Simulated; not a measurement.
# Bi2O9SrTa2, PBE: a self-consistent calculation at fixed positions

Program: an electronic-structure code (development build), plane waves with its own PAW datasets. The cell is strained, with displaced atoms. It was generated, and needn't be a real material.

## Input

Lengths are in Å, energies in eV and positions fractional. Keys for the starting density, mixing and convergence are left out.

```yaml
crystal:
  lattice:
    - [-2.06138524, 1.97339463, 12.58228996]
    - [1.81055966, -2.07266751, 12.55861851]
    - [2.05461926, 2.06590153, -12.59779567]
  atoms:
    - { symbol: Bi, position: [0.18719511, 0.20132181, 0.98371278] }
    - { symbol: Bi, position: [0.81412833, 0.78915532, 0.00345281] }
    - { symbol: O, position: [0.50203314, 0.47902151, 0.97745797] }
    - { symbol: O, position: [0.34889898, 0.34738675, 0.99012467] }
    - { symbol: O, position: [0.68575053, 0.65126559, 0.03779579] }
    - { symbol: Sr, position: [0.99265416, 0.0101712, 0.99485712] }
    - { symbol: O, position: [0.74290113, 0.25919044, 0.50625616] }
    - { symbol: O, position: [0.23336639, 0.76389335, 0.49829576] }
    - { symbol: O, position: [0.57966534, 0.07021063, 0.50151829] }
    - { symbol: O, position: [0.09035959, 0.6177439, 0.55306776] }
    - { symbol: O, position: [0.41332927, 0.96274757, 0.53034151] }
    - { symbol: O, position: [0.94152174, 0.41467528, 0.50875058] }
    - { symbol: Ta, position: [0.42209295, 0.41662417, 0.0155942] }
    - { symbol: Ta, position: [0.57506207, 0.56749907, 0.97104627] }
kpoints:
  mp_grid: { grid: [5, 5, 6], shift: [0.0, 0.5, 0.0] }
magnetization:
  spin_polarized: false
scf:
  occupations: { method: fermi_dirac }
  lower_state_search: "off"
hamiltonian:
  pseudopotentials: { kind: paw }
  xc: pbe
basis:
  ecutwfc: 420
```

## Result

- Free energy: -53311.7433 eV per cell, -3807.9817 eV per atom (its zero depends on the PAW datasets)
- Energy extrapolated to zero smearing: -53311.7020 eV per cell
- Valence electrons: 120
- k-points at the start of the run: 76
- Spin: not polarised

Electrons near each atom are the smooth valence density's integral over a sphere (radii in Å: Bi 1.40, O 0.95, Sr 1.40, Ta 1.40). The spheres may overlap, only waves up to 11 Å⁻¹ are summed, and the values aren't ionic charges.

| Atom | Electrons |
|---|---|
| Bi 1 | 12.59 |
| Bi 2 | 12.55 |
| O 3 | 5.68 |
| O 4 | 6.31 |
| O 5 | 5.98 |
| Sr 6 | 8.05 |
| O 7 | 5.65 |
| O 8 | 5.65 |
| O 9 | 5.84 |
| O 10 | 5.77 |
| O 11 | 5.85 |
| O 12 | 5.74 |
| Ta 13 | 13.65 |
| Ta 14 | 12.90 |

Long-wave Fourier components of the smooth valence density, as the integral over the cell of the density times exp(-iG·r), in electrons:

| h k l | d, Å | Re | Im |
|---|---|---|---|
| 1 1 -1 | 12.568 | 1.90 | -0.15 |
| 2 2 -2 | 6.284 | 3.80 | -1.02 |
| 3 3 -3 | 4.189 | -22.9 | -3.67 |
| 0 1 -1 | 3.993 | -16.5 | -0.43 |
| 1 0 0 | 3.983 | -10.7 | -0.35 |
| 1 0 -1 | 3.831 | -13.7 | 1.32 |
| 0 1 0 | 3.808 | -12.7 | -1.83 |
| 1 2 -2 | 3.650 | -2.39 | 0.44 |
| 2 1 -1 | 3.627 | -5.11 | -1.01 |
| 2 1 -2 | 3.537 | -5.37 | 0.90 |
| 1 2 -1 | 3.483 | -1.27 | -1.77 |
| 2 3 -3 | 3.161 | 29.8 | -1.08 |
| 4 4 -4 | 3.142 | -8.98 | -1.05 |
| 3 2 -2 | 3.137 | 28.1 | 1.31 |

This state isn't known to be the ground state.
